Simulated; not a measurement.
# Ba2PtBrO2, ωPBEh: a self-consistent calculation at fixed positions

Program: an electronic-structure code (development build), plane waves with its own PAW datasets. The cell is a known structure type with other elements put in, at an estimated volume. It was generated, and needn't be a real material.

## Input

Lengths are in Å, energies in eV and positions fractional. Keys for the starting density, mixing and convergence are left out.

```yaml
crystal:
  lattice:
    - [4.328251, 0.0, 0.0]
    - [-2.164126, 3.748381, 0.0]
    - [-2.164126, 1.24946, 9.913889]
  atoms:
    - { symbol: Ba, position: [0.7475, 0.2525, 0.2425] }
    - { symbol: Ba, position: [0.2525, 0.7475, 0.7575] }
    - { symbol: Pt, position: [0.5, 0.5, 0.5] }
    - { symbol: Br, position: [0.0, 0.0, 0.0] }
    - { symbol: O, position: [0.439, 0.561, 0.317] }
    - { symbol: O, position: [0.561, 0.439, 0.683] }
kpoints:
  mp_grid: { grid: [3, 3, 1], shift: [0, 0, 0] }
magnetization:
  spin_polarized: false
scf:
  occupations: { method: fermi_dirac }
hamiltonian:
  pseudopotentials: { kind: paw }
  xc: wpbeh
basis:
  ecutwfc: 420
```

## Result

The hybrid ran on the mesh above. Its free energy and density were then corrected to a 5×5×2 mesh, by adding the change that a PBE run showed between the two meshes.

- Free energy: -28339.4119 eV per cell, -4723.2353 eV per atom (its zero depends on the PAW datasets)
- Valence electrons: 57
- k-points at the start of the run: 4
- Spin: not polarised

Electrons near each atom are the smooth valence density's integral over a sphere (radii in Å: Ba 1.40, Pt 1.40, Br 1.40, O 0.95). The spheres may overlap, only waves up to 11 Å⁻¹ are summed, and the values aren't ionic charges.

| Atom | Electrons |
|---|---|
| Ba 1 | 7.37 |
| Ba 2 | 7.37 |
| Pt 3 | 17.62 |
| Br 4 | 6.13 |
| O 5 | 5.79 |
| O 6 | 5.79 |

Long-wave Fourier components of the smooth valence density, as its integral over the cell times exp(-iG·r), in electrons:

| h k l | d, Å | Re | Im |
|---|---|---|---|
| 0 0 1 | 9.914 | -14.7 | 0.00 |
| 0 0 2 | 4.957 | -0.03 | 0.00 |
| 1 0 0 | 3.719 | -18.4 | 0.00 |
| 0 1 0 | 3.719 | -18.4 | 0.00 |
| 1 -1 -1 | 3.719 | -18.3 | 0.00 |
| 1 0 -1 | 3.635 | 14.4 | 0.00 |
| 1 -1 0 | 3.635 | 14.3 | 0.00 |
| 0 1 1 | 3.635 | 14.4 | 0.00 |
| 1 0 1 | 3.347 | 23.9 | 0.00 |
| 1 -1 -2 | 3.347 | 23.8 | 0.00 |
| 0 1 -1 | 3.347 | 23.9 | 0.00 |
| 0 0 3 | 3.305 | -0.63 | 0.00 |
| 1 0 -2 | 3.171 | -5.45 | 0.00 |
| 1 -1 1 | 3.171 | -5.40 | 0.00 |

This state isn't known to be the ground state.
